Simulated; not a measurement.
# LaH2, PBEsol: a self-consistent calculation at fixed positions

Program: an electronic-structure code (development build), plane waves with its own PAW datasets. The cell is a known structure type with other elements put in, at an estimated volume. It was generated, and needn't be a real material.

## Input

Lengths are in Å, energies in eV and positions fractional. Keys for the starting density, mixing and convergence are left out.

```yaml
crystal:
  lattice:
    - [0.0, 2.644835, 2.644835]
    - [2.644835, 0.0, 2.644835]
    - [2.644835, 2.644835, 0.0]
  atoms:
    - { symbol: La, position: [0.0, 0.0, 0.0] }
    - { symbol: H, position: [0.25, 0.25, 0.25] }
    - { symbol: H, position: [0.75, 0.75, 0.75] }
kpoints:
  mp_grid: { grid: [6, 6, 6], shift: [0.0, 0.0, 0.0] }
magnetization:
  spin_polarized: false
scf:
  occupations: { method: fermi_dirac, width: 0.0407 }
  lower_state_search: "off"
hamiltonian:
  pseudopotentials: { kind: paw }
  xc: pbesol
basis:
  ecutwfc: 420
```

## Result

- Free energy: -6194.2433 eV per cell, -2064.7478 eV per atom (its zero depends on the PAW datasets)
- Energy extrapolated to zero smearing: -6194.2415 eV per cell
- Valence electrons: 13
- k-points at the start of the run: 16
- Spin: not polarised

Electrons near each atom are the smooth valence density's integral over a sphere (radii in Å: La 1.40, H 0.66). The spheres may overlap, only waves up to 11 Å⁻¹ are summed, and the values aren't ionic charges.

| Atom | Electrons |
|---|---|
| La 1 | 8.34 |
| H 2 | 0.71 |
| H 3 | 0.71 |

Long-wave Fourier components of the smooth valence density, as its integral over the cell times exp(-iG·r), in electrons:

| h k l | d, Å | Re | Im |
|---|---|---|---|
| 0 0 1 | 3.054 | 4.12 | 0.00 |
| 0 1 0 | 3.054 | 4.12 | 0.00 |
| 1 0 0 | 3.054 | 4.12 | 0.00 |
| 1 1 1 | 3.054 | 4.12 | 0.00 |
| 0 1 1 | 2.645 | 1.81 | 0.00 |
| 1 0 1 | 2.645 | 1.81 | 0.00 |
| 1 1 0 | 2.645 | 1.81 | 0.00 |
| 0 1 -1 | 1.870 | 1.96 | 0.00 |
| 1 0 -1 | 1.870 | 1.96 | 0.00 |
| 1 1 2 | 1.870 | 1.96 | 0.00 |
| 1 2 1 | 1.870 | 1.96 | 0.00 |
| 1 -1 0 | 1.870 | 1.96 | 0.00 |
| 2 1 1 | 1.870 | 1.96 | 0.00 |
| 0 1 2 | 1.595 | 0.33 | 0.00 |

This state isn't known to be the ground state.
